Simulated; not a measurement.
# Mg8Rh3Ti3, r2SCAN: a self-consistent calculation at fixed positions

Program: an electronic-structure code (development build), plane waves with its own PAW datasets. The cell is a stack of two films. It was generated, and needn't be a real material.

## Input

Lengths are in Å, energies in eV and positions fractional. Keys for the starting density, mixing and convergence are left out.

```yaml
crystal:
  lattice:
    - [3.264886, -0.006432, -0.003262]
    - [-0.006796, 3.432778, 0.002702]
    - [-0.024278, 0.019032, 24.06469]
  atoms:
    - { symbol: Mg, position: [0.822383, 0.002866, 0.118948] }
    - { symbol: Mg, position: [0.703629, 0.924259, 0.26234] }
    - { symbol: Mg, position: [0.715833, 0.946951, 0.422346] }
    - { symbol: Mg, position: [0.723321, 0.951789, 0.575464] }
    - { symbol: Mg, position: [0.217665, 0.451133, 0.033522] }
    - { symbol: Mg, position: [0.273029, 0.443776, 0.189311] }
    - { symbol: Mg, position: [0.245318, 0.486098, 0.348126] }
    - { symbol: Mg, position: [0.340781, 0.384447, 0.497048] }
    - { symbol: Rh, position: [0.720218, 0.226281, 0.667331] }
    - { symbol: Rh, position: [0.724891, 0.29065, 0.790686] }
    - { symbol: Rh, position: [0.6873, 0.275983, 0.888027] }
    - { symbol: Ti, position: [0.225989, 0.757489, 0.719668] }
    - { symbol: Ti, position: [0.226341, 0.853941, 0.849474] }
    - { symbol: Ti, position: [0.264338, 0.757544, 0.948596] }
kpoints:
  mp_grid: { grid: [6, 5, 1], shift: [0.0, 0.0, 0.0] }
magnetization:
  spin_polarized: false
scf:
  occupations: { method: methfessel_paxton, width: 0.1636 }
  lower_state_search: "off"
hamiltonian:
  pseudopotentials: { kind: paw }
  xc: r2scan
basis:
  ecutwfc: 500
```

## Result

- Free energy: -42168.6283 eV per cell, -3012.0449 eV per atom (its zero depends on the PAW datasets)
- Energy extrapolated to zero smearing: -42168.6266 eV per cell
- Valence electrons: 167
- k-points at the start of the run: 16
- Spin: not polarised

Electrons near each atom are the smooth valence density's integral over a sphere (radii in Å: Mg 1.40, Rh 1.40, Ti 1.40). The spheres may overlap, only waves up to 11 Å⁻¹ are summed, and the values aren't ionic charges.

| Atom | Electrons |
|---|---|
| Mg 1 | 8.95 |
| Mg 2 | 8.93 |
| Mg 3 | 8.99 |
| Mg 4 | 9.02 |
| Mg 5 | 9.06 |
| Mg 6 | 9.02 |
| Mg 7 | 8.92 |
| Mg 8 | 8.98 |
| Rh 9 | 16.24 |
| Rh 10 | 16.43 |
| Rh 11 | 16.78 |
| Ti 12 | 10.72 |
| Ti 13 | 11.42 |
| Ti 14 | 11.00 |

Long-wave Fourier components of the smooth valence density, as its integral over the cell times exp(-iG·r), in electrons:

| h k l | d, Å | Re | Im |
|---|---|---|---|
| 0 0 1 | 24.065 | 11.4 | 30.7 |
| 0 0 2 | 12.032 | -14.6 | 14.6 |
| 0 0 3 | 8.021 | -8.94 | 2.11 |
| 0 0 4 | 6.016 | -9.93 | 9.23 |
| 0 0 5 | 4.813 | -9.40 | -7.23 |
| 0 0 6 | 4.011 | 4.86 | -9.83 |
| 0 0 7 | 3.438 | 0.65 | 3.87 |
| 0 1 0 | 3.433 | 3.72 | -15.2 |
| 0 1 1 | 3.399 | 6.04 | 5.82 |
| 0 1 -1 | 3.398 | -20.5 | -2.85 |
| 0 1 2 | 3.302 | -6.24 | -0.69 |
| 0 1 -2 | 3.300 | 1.07 | 11.1 |
| 1 0 0 | 3.265 | -11.8 | 10.2 |
| 1 0 -1 | 3.236 | 21.0 | -8.90 |

This state isn't known to be the ground state.
